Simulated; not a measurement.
# Ti4Rh4Si4, a composed functional: a self-consistent calculation at fixed positions

Program: an electronic-structure code (development build), plane waves with its own PAW datasets. The cell is a slab in vacuum. It was generated, and needn't be a real material.

## Input

Lengths are in Å, energies in eV and positions fractional. Keys for the starting density, mixing and convergence are left out.

```yaml
crystal:
  lattice:
    - [6.246151, 0.0, 0.0]
    - [0.090681, 3.781923, 0.0]
    - [0.0, 0.0, 18.508976]
  atoms:
    - { symbol: Ti, position: [0.01384, 0.346351, 0.261022] }
    - { symbol: Ti, position: [0.474719, 0.771258, 0.070441] }
    - { symbol: Ti, position: [0.535577, 0.252204, 0.322633] }
    - { symbol: Ti, position: [0.964296, 0.778155, 0.116009] }
    - { symbol: Rh, position: [0.161746, 0.248267, 0.035408] }
    - { symbol: Rh, position: [0.319907, 0.747372, 0.217938] }
    - { symbol: Rh, position: [0.631245, 0.270245, 0.170125] }
    - { symbol: Rh, position: [0.856691, 0.717614, 0.368508] }
    - { symbol: Si, position: [0.769083, 0.250283, 0.050593] }
    - { symbol: Si, position: [0.719247, 0.764628, 0.249153] }
    - { symbol: Si, position: [0.243505, 0.274733, 0.1475] }
    - { symbol: Si, position: [0.240839, 0.75342, 0.343712] }
kpoints:
  mp_grid: { grid: [3, 5, 1], shift: [0.0, 0.5, 0.0] }
magnetization:
  spin_polarized: false
scf:
  occupations: { method: cold, width: 0.0519 }
  lower_state_search: "off"
hamiltonian:
  pseudopotentials: { kind: paw }
  xc: { exchange: r2scan, correlation: pbe }
basis:
  ecutwfc: 500
```

## Result

- Free energy: -38234.6561 eV per cell, -3186.2213 eV per atom (its zero depends on the PAW datasets)
- Energy extrapolated to zero smearing: -38234.6557 eV per cell
- Valence electrons: 132
- k-points at the start of the run: 8
- Spin: not polarised

Electrons near each atom are the smooth valence density's integral over a sphere (radii in Å: Ti 1.40, Rh 1.40, Si 1.40). The spheres may overlap, only waves up to 11 Å⁻¹ are summed, and the values aren't ionic charges.

| Atom | Electrons |
|---|---|
| Ti 1 | 10.96 |
| Ti 2 | 10.74 |
| Ti 3 | 10.75 |
| Ti 4 | 10.93 |
| Rh 5 | 16.49 |
| Rh 6 | 16.70 |
| Rh 7 | 16.61 |
| Rh 8 | 16.24 |
| Si 9 | 3.61 |
| Si 10 | 3.95 |
| Si 11 | 4.42 |
| Si 12 | 3.47 |

Long-wave Fourier components of the smooth valence density, as the integral over the cell of the density times exp(-iG·r), in electrons:

| h k l | d, Å | Re | Im |
|---|---|---|---|
| 0 0 1 | 18.509 | 33.7 | -93.9 |
| 0 0 2 | 9.255 | -23.0 | -22.5 |
| 1 0 0 | 6.244 | 0.88 | -1.58 |
| 0 0 3 | 6.170 | 10.7 | -12.6 |
| 1 0 1 | 5.917 | 0.70 | -12.5 |
| 1 0 -1 | 5.917 | -5.53 | -18.8 |
| 1 0 2 | 5.176 | -3.11 | 2.27 |
| 1 0 -2 | 5.176 | 20.6 | -13.5 |
| 0 0 4 | 4.627 | -6.32 | -16.4 |
| 1 0 3 | 4.389 | 18.4 | -9.03 |
| 1 0 -3 | 4.389 | 3.00 | 5.03 |
| 0 1 0 | 3.782 | -6.69 | 1.15 |
| 1 0 4 | 3.718 | -4.92 | -31.9 |
| 1 0 -4 | 3.718 | 4.38 | -19.5 |

This state isn't known to be the ground state.
